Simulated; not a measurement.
# SrCd2Sb2, PBE: a self-consistent calculation at fixed positions

Program: an electronic-structure code (development build), plane waves with its own PAW datasets. The cell is strained, with displaced atoms. It was generated, and needn't be a real material.

## Input

Lengths are in Å, energies in eV and positions fractional. Keys for the starting density, mixing and convergence are left out.

```yaml
crystal:
  lattice:
    - [2.375806, 4.059942, -0.008483]
    - [-2.317563, 4.026315, -0.017587]
    - [0.015121, -0.025001, 7.820498]
  atoms:
    - { symbol: Sr, position: [0.974866, 0.028428, 0.008368] }
    - { symbol: Cd, position: [0.337731, 0.306007, 0.643835] }
    - { symbol: Cd, position: [0.655563, 0.664429, 0.374805] }
    - { symbol: Sb, position: [0.345719, 0.316638, 0.250914] }
    - { symbol: Sb, position: [0.625979, 0.670161, 0.745219] }
kpoints:
  mp_grid: { grid: [5, 5, 3], shift: [0.0, 0.5, 0.5] }
magnetization:
  spin_polarized: false
scf:
  occupations: { method: fermi_dirac }
  lower_state_search: "off"
hamiltonian:
  pseudopotentials: { kind: paw }
  xc: pbe
basis:
  ecutwfc: 420
```

## Result

- Free energy: -33024.4677 eV per cell, -6604.8935 eV per atom (its zero depends on the PAW datasets)
- Energy extrapolated to zero smearing: -33024.4669 eV per cell
- Valence electrons: 80
- k-points at the start of the run: 38
- Spin: not polarised

Electrons near each atom are the smooth valence density's integral over a sphere (radii in Å: Sr 1.40, Cd 1.40, Sb 1.40). The spheres may overlap, only waves up to 11 Å⁻¹ are summed, and the values aren't ionic charges.

| Atom | Electrons |
|---|---|
| Sr 1 | 8.03 |
| Cd 2 | 18.76 |
| Cd 3 | 18.74 |
| Sb 4 | 13.24 |
| Sb 5 | 13.26 |

Long-wave Fourier components of the smooth valence density, as its integral over the cell times exp(-iG·r), in electrons:

| h k l | d, Å | Re | Im |
|---|---|---|---|
| 0 0 1 | 7.820 | -16.6 | 0.97 |
| 1 0 0 | 4.084 | -25.1 | -0.64 |
| 1 1 0 | 4.043 | -19.3 | -3.19 |
| 0 1 0 | 4.034 | -17.2 | -2.76 |
| 0 0 2 | 3.910 | -19.3 | -0.72 |
| 1 0 1 | 3.621 | 19.6 | -2.10 |
| 1 0 -1 | 3.620 | 13.4 | 1.74 |
| 1 1 -1 | 3.601 | 16.1 | 3.05 |
| 0 1 -1 | 3.595 | 12.4 | -1.93 |
| 1 1 1 | 3.582 | 15.5 | 1.79 |
| 0 1 1 | 3.575 | 15.9 | -1.28 |
| 1 0 2 | 2.825 | -4.34 | 3.40 |
| 1 0 -2 | 2.824 | 37.4 | 4.95 |
| 1 1 -2 | 2.820 | -7.97 | -3.47 |

This state isn't known to be the ground state.
